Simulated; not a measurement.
# Au4Cs4Cl11, PBE: a self-consistent calculation at fixed positions

Program: an electronic-structure code (development build), plane waves with its own PAW datasets. The cell is a crystal's, with a point defect. It was generated, and needn't be a real material.

## Input

Lengths are in Å, energies in eV and positions fractional. Keys for the starting density, mixing and convergence are left out.

```yaml
crystal:
  lattice:
    - [-4.254004, 11.626485, 4.833145]
    - [7.952331, -0.149284, -0.074298]
    - [3.955437, 3.999861, -5.295958]
  atoms:
    - { symbol: Au, position: [0.999828, 0.004614, 0.999215] }
    - { symbol: Au, position: [0.499674, 0.996252, 0.504338] }
    - { symbol: Au, position: [0.25276, 0.503727, 0.251755] }
    - { symbol: Au, position: [0.749131, 0.504389, 0.757582] }
    - { symbol: Cs, position: [0.373018, 0.251141, 0.873376] }
    - { symbol: Cs, position: [0.874346, 0.252859, 0.374544] }
    - { symbol: Cs, position: [0.125352, 0.740566, 0.622751] }
    - { symbol: Cs, position: [0.627, 0.748795, 0.116751] }
    - { symbol: Cl, position: [0.146665, 0.293202, 0.564166] }
    - { symbol: Cl, position: [0.355736, 0.711811, 0.937174] }
    - { symbol: Cl, position: [0.854093, 0.699805, 0.435112] }
    - { symbol: Cl, position: [0.119042, 0.226418, 0.118199] }
    - { symbol: Cl, position: [0.619363, 0.228042, 0.609553] }
    - { symbol: Cl, position: [0.108069, 0.770683, 0.115161] }
    - { symbol: Cl, position: [0.613184, 0.773805, 0.615091] }
    - { symbol: Cl, position: [0.386054, 0.760444, 0.400734] }
    - { symbol: Cl, position: [0.888368, 0.777647, 0.891693] }
    - { symbol: Cl, position: [0.385882, 0.225218, 0.377723] }
    - { symbol: Cl, position: [0.888369, 0.225226, 0.891935] }
kpoints:
  mp_grid: { grid: [2, 3, 3], shift: [0.0, 0.5, 0.0] }
magnetization:
  spin_polarized: false
scf:
  occupations: { method: fermi_dirac }
  lower_state_search: "off"
hamiltonian:
  pseudopotentials: { kind: paw }
  xc: pbe
basis:
  ecutwfc: 420
```

## Result

- Free energy: -87172.7924 eV per cell, -4588.0417 eV per atom (its zero depends on the PAW datasets)
- Energy extrapolated to zero smearing: -87172.7080 eV per cell
- Valence electrons: 189
- k-points at the start of the run: 10
- Spin: not polarised

Electrons near each atom are the smooth valence density's integral over a sphere (radii in Å: Au 1.40, Cs 1.40, Cl 1.28). The spheres may overlap, only waves up to 11 Å⁻¹ are summed, and the values aren't ionic charges.

| Atom | Electrons |
|---|---|
| Au 1 | 17.65 |
| Au 2 | 17.63 |
| Au 3 | 18.08 |
| Au 4 | 17.72 |
| Cs 5 | 6.67 |
| Cs 6 | 6.67 |
| Cs 7 | 6.67 |
| Cs 8 | 6.67 |
| Cl 9 | 6.39 |
| Cl 10 | 6.39 |
| Cl 11 | 6.28 |
| Cl 12 | 6.14 |
| Cl 13 | 6.16 |
| Cl 14 | 6.13 |
| Cl 15 | 6.14 |
| Cl 16 | 6.15 |
| Cl 17 | 6.17 |
| Cl 18 | 6.12 |
| Cl 19 | 6.15 |

Long-wave Fourier components of the smooth valence density, as its integral over the cell times exp(-iG·r), in electrons:

| h k l | d, Å | Re | Im |
|---|---|---|---|
| 1 0 0 | 12.061 | 4.03 | -5.40 |
| 1 -1 0 | 6.810 | 4.25 | 6.23 |
| 0 1 1 | 6.698 | 3.37 | 4.92 |
| 0 0 1 | 6.419 | -5.03 | 2.75 |
| 1 0 1 | 6.407 | 2.56 | -5.30 |
| 1 -1 -1 | 6.352 | 5.24 | 4.86 |
| 0 1 0 | 6.220 | 1.12 | 6.66 |
| 2 0 0 | 6.030 | 1.60 | 6.33 |
| 2 -1 0 | 5.677 | 58.5 | -0.78 |
| 1 1 1 | 5.460 | 57.9 | -1.81 |
| 1 0 -1 | 5.135 | 69.8 | -0.80 |
| 2 0 1 | 5.116 | 4.31 | 5.11 |
| 2 -1 -1 | 4.936 | -3.84 | -1.47 |
| 1 1 0 | 4.774 | -4.97 | -2.65 |

This state isn't known to be the ground state.
